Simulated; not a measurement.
# K2Cu2S8Ho4, PBE: a self-consistent calculation at fixed positions

Program: an electronic-structure code (development build), plane waves with its own PAW datasets. The cell is strained, with displaced atoms. It was generated, and needn't be a real material.

## Input

Lengths are in Å, energies in eV and positions fractional. Keys for the starting density, mixing and convergence are left out.

```yaml
crystal:
  lattice:
    - [3.909529, -0.008946, -0.046978]
    - [1.96991, -6.513236, -0.03186]
    - [0.162829, -0.017139, -13.403891]
  atoms:
    - { symbol: K, position: [0.110461, 0.784188, 0.748505] }
    - { symbol: K, position: [0.894571, 0.212204, 0.251994] }
    - { symbol: Cu, position: [0.841879, 0.331653, 0.749078] }
    - { symbol: Cu, position: [0.161043, 0.679852, 0.249958] }
    - { symbol: S, position: [0.256823, 0.472248, 0.390918] }
    - { symbol: S, position: [0.732731, 0.533675, 0.889001] }
    - { symbol: S, position: [0.743519, 0.524342, 0.613679] }
    - { symbol: S, position: [0.26512, 0.466754, 0.110048] }
    - { symbol: Ho, position: [0.367061, 0.265333, 0.938584] }
    - { symbol: Ho, position: [0.632326, 0.737796, 0.435704] }
    - { symbol: Ho, position: [0.632515, 0.7273, 0.062229] }
    - { symbol: Ho, position: [0.368057, 0.272782, 0.564763] }
    - { symbol: S, position: [0.435454, 0.126187, 0.749258] }
    - { symbol: S, position: [0.572501, 0.871992, 0.249028] }
    - { symbol: S, position: [0.994132, 0.005571, 0.999199] }
    - { symbol: S, position: [0.988351, 0.00612, 0.499006] }
kpoints:
  mp_grid: { grid: [5, 3, 2], shift: [0.5, 0.0, 0.0] }
magnetization:
  spin_polarized: false
scf:
  occupations: { method: fermi_dirac }
  lower_state_search: "off"
hamiltonian:
  pseudopotentials: { kind: paw }
  xc: pbe
basis:
  ecutwfc: 420
```

## Result

- Free energy: -68834.4390 eV per cell, -4302.1524 eV per atom (its zero depends on the PAW datasets)
- Energy extrapolated to zero smearing: -68833.1208 eV per cell
- Valence electrons: 188
- k-points at the start of the run: 16
- Spin: not polarised

Electrons near each atom are the smooth valence density's integral over a sphere (radii in Å: K 1.40, Cu 1.40, S 1.32, Ho 1.40). The spheres may overlap, only waves up to 11 Å⁻¹ are summed, and the values aren't ionic charges.

| Atom | Electrons |
|---|---|
| K 1 | 7.88 |
| K 2 | 7.88 |
| Cu 3 | 18.84 |
| Cu 4 | 18.78 |
| S 5 | 5.46 |
| S 6 | 5.46 |
| S 7 | 5.52 |
| S 8 | 5.47 |
| Ho 9 | 19.02 |
| Ho 10 | 19.01 |
| Ho 11 | 19.01 |
| Ho 12 | 19.05 |
| S 13 | 5.46 |
| S 14 | 5.49 |
| S 15 | 5.38 |
| S 16 | 5.37 |

Long-wave Fourier components of the smooth valence density, as the integral over the cell of the density times exp(-iG·r), in electrons:

| h k l | d, Å | Re | Im |
|---|---|---|---|
| 0 0 1 | 13.401 | 0.03 | 0.11 |
| 0 0 2 | 6.700 | 5.18 | -0.41 |
| 0 1 0 | 6.509 | -24.1 | 0.22 |
| 0 1 1 | 5.860 | 48.9 | -1.54 |
| 0 1 -1 | 5.849 | -49.5 | 1.54 |
| 0 1 2 | 4.675 | 5.42 | 0.52 |
| 0 1 -2 | 4.663 | 7.61 | -2.64 |
| 0 0 3 | 4.467 | 2.40 | -0.29 |
| 1 1 0 | 3.748 | -16.3 | -0.28 |
| 1 0 0 | 3.739 | -15.4 | 0.26 |
| 0 1 3 | 3.687 | 32.2 | 0.18 |
| 0 1 -3 | 3.679 | -33.1 | -1.79 |
| 1 1 1 | 3.632 | 8.39 | -2.12 |
| 1 0 1 | 3.622 | -8.18 | -0.20 |

This state isn't known to be the ground state. Spin polarisation was switched off, and a magnetic state may lie much lower.
